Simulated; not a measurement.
# Se2Rb2I6, r2SCAN: a self-consistent calculation at fixed positions

Program: an electronic-structure code (development build), plane waves with its own PAW datasets. The cell is a known structure type with other elements put in, at an estimated volume. It was generated, and needn't be a real material.

## Input

Lengths are in Å, energies in eV and positions fractional. Keys for the starting density, mixing and convergence are left out.

```yaml
crystal:
  lattice:
    - [4.041638, 7.00032, 0.0]
    - [-4.041638, 7.00032, 0.0]
    - [0.0, 0.0, 6.904373]
  atoms:
    - { symbol: Se, position: [0.0, 0.0, 0.0] }
    - { symbol: Se, position: [0.0, 0.0, 0.5] }
    - { symbol: Rb, position: [0.3333, 0.3334, 0.75] }
    - { symbol: Rb, position: [0.6666, 0.6667, 0.25] }
    - { symbol: I, position: [0.157, 0.686, 0.25] }
    - { symbol: I, position: [0.314, 0.843, 0.75] }
    - { symbol: I, position: [0.157, 0.157, 0.25] }
    - { symbol: I, position: [0.843, 0.314, 0.75] }
    - { symbol: I, position: [0.686, 0.157, 0.25] }
    - { symbol: I, position: [0.843, 0.843, 0.75] }
kpoints:
  mp_grid: { grid: [3, 3, 3], shift: [0.0, 0.0, 0.0] }
magnetization:
  spin_polarized: false
scf:
  occupations: { method: fermi_dirac }
  lower_state_search: "off"
hamiltonian:
  pseudopotentials: { kind: paw }
  xc: r2scan
basis:
  ecutwfc: 500
```

## Result

- Free energy: -62682.1763 eV per cell, -6268.2176 eV per atom (its zero depends on the PAW datasets)
- Energy extrapolated to zero smearing: -62682.0164 eV per cell
- Valence electrons: 152
- k-points at the start of the run: 8
- Spin: not polarised

Electrons near each atom are the smooth valence density's integral over a sphere (radii in Å: Se 1.40, Rb 1.40, I 1.40). The spheres may overlap, only waves up to 11 Å⁻¹ are summed, and the values aren't ionic charges.

| Atom | Electrons |
|---|---|
| Se 1 | 14.99 |
| Se 2 | 14.99 |
| Rb 3 | 7.43 |
| Rb 4 | 7.43 |
| I 5 | 15.08 |
| I 6 | 15.08 |
| I 7 | 15.08 |
| I 8 | 15.08 |
| I 9 | 15.08 |
| I 10 | 15.08 |

Long-wave Fourier components of the smooth valence density, as its integral over the cell times exp(-iG·r), in electrons:

| h k l | d, Å | Re | Im |
|---|---|---|---|
| 0 1 0 | 7.000 | 43.5 | 0.00 |
| 1 0 0 | 7.000 | 43.5 | 0.00 |
| 1 1 0 | 7.000 | 43.5 | 0.00 |
| 0 1 1 | 4.916 | -9.53 | 0.00 |
| 0 1 -1 | 4.916 | 9.53 | 0.00 |
| 1 0 1 | 4.916 | -9.53 | 0.00 |
| 1 0 -1 | 4.916 | 9.53 | 0.00 |
| 1 1 1 | 4.916 | 9.53 | 0.00 |
| 1 1 -1 | 4.916 | -9.53 | 0.00 |
| 1 -1 0 | 4.042 | 12.0 | 0.01 |
| 1 2 0 | 4.042 | 12.0 | 0.00 |
| 2 1 0 | 4.042 | 12.0 | 0.00 |
| 0 2 0 | 3.500 | -15.0 | 0.00 |
| 2 0 0 | 3.500 | -15.0 | 0.00 |

This state isn't known to be the ground state.
